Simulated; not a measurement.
# O2RhK, a composed functional: a self-consistent calculation at fixed positions

Program: an electronic-structure code (development build), plane waves with its own PAW datasets. The cell is a known structure type with other elements put in, at an estimated volume. It was generated, and needn't be a real material.

## Input

Lengths are in Å, energies in eV and positions fractional. Keys for the starting density, mixing and convergence are left out.

```yaml
crystal:
  lattice:
    - [0.0, 3.155476, 0.0]
    - [2.94033, -1.577738, 0.0]
    - [-0.780418, 1.577738, -5.776949]
  atoms:
    - { symbol: O, position: [0.278, 0.761, 0.205], spin: 0.0 }
    - { symbol: O, position: [0.722, 0.239, 0.795], spin: 0.0 }
    - { symbol: Rh, position: [0.0, 0.0, 0.0], spin: 1.0 }
    - { symbol: K, position: [0.5, 0.5, 0.5], spin: 0.0 }
kpoints:
  mp_grid: { grid: [4, 4, 2], shift: [0, 0, 0] }
magnetization:
  spin_polarized: true
scf:
  occupations: { method: fermi_dirac }
hamiltonian:
  pseudopotentials: { kind: paw }
  xc: { preset: r2scan0, exx: 0.329 }
basis:
  ecutwfc: 500
```

## Result

The hybrid ran on the mesh above. Its free energy and density were then corrected to a 7×6×3 mesh, by adding the change that an r2SCAN run showed between the two meshes.

- Free energy: -9090.7395 eV per cell, -2272.6849 eV per atom (its zero depends on the PAW datasets)
- Valence electrons: 38
- k-points at the start of the run: 20
- Spin: collinear, with every site's spin moment under 0.01 μB

Electrons near each atom are the smooth valence density's integral over a sphere (radii in Å: O 0.95, Rh 1.40, K 1.40). The spheres may overlap, only waves up to 11 Å⁻¹ are summed, and the values aren't ionic charges.

| Atom | Electrons |
|---|---|
| O 1 | 5.63 |
| O 2 | 5.63 |
| Rh 3 | 15.90 |
| K 4 | 7.98 |

Long-wave Fourier components of the smooth valence density, as its integral over the cell times exp(-iG·r), in electrons:

| h k l | d, Å | Re | Im |
|---|---|---|---|
| 0 0 1 | 5.777 | 10.4 | 0.00 |
| 0 1 0 | 2.914 | 5.98 | 0.00 |
| 0 0 2 | 2.889 | 7.59 | 0.00 |
| 0 1 -1 | 2.754 | 6.49 | 0.00 |
| 1 0 0 | 2.738 | 3.63 | 0.00 |
| 1 -1 1 | 2.738 | 3.63 | 0.00 |
| 1 0 1 | 2.660 | 5.77 | 0.00 |
| 1 -1 0 | 2.660 | 5.77 | 0.00 |
| 0 1 1 | 2.472 | 20.5 | 0.00 |
| 1 0 -1 | 2.323 | 18.4 | 0.00 |
| 1 -1 2 | 2.323 | 18.4 | 0.00 |
| 0 1 -2 | 2.204 | 0.22 | 0.00 |
| 1 0 2 | 2.186 | 1.67 | 0.00 |
| 1 -1 -1 | 2.186 | 1.67 | 0.00 |

This state isn't known to be the ground state.
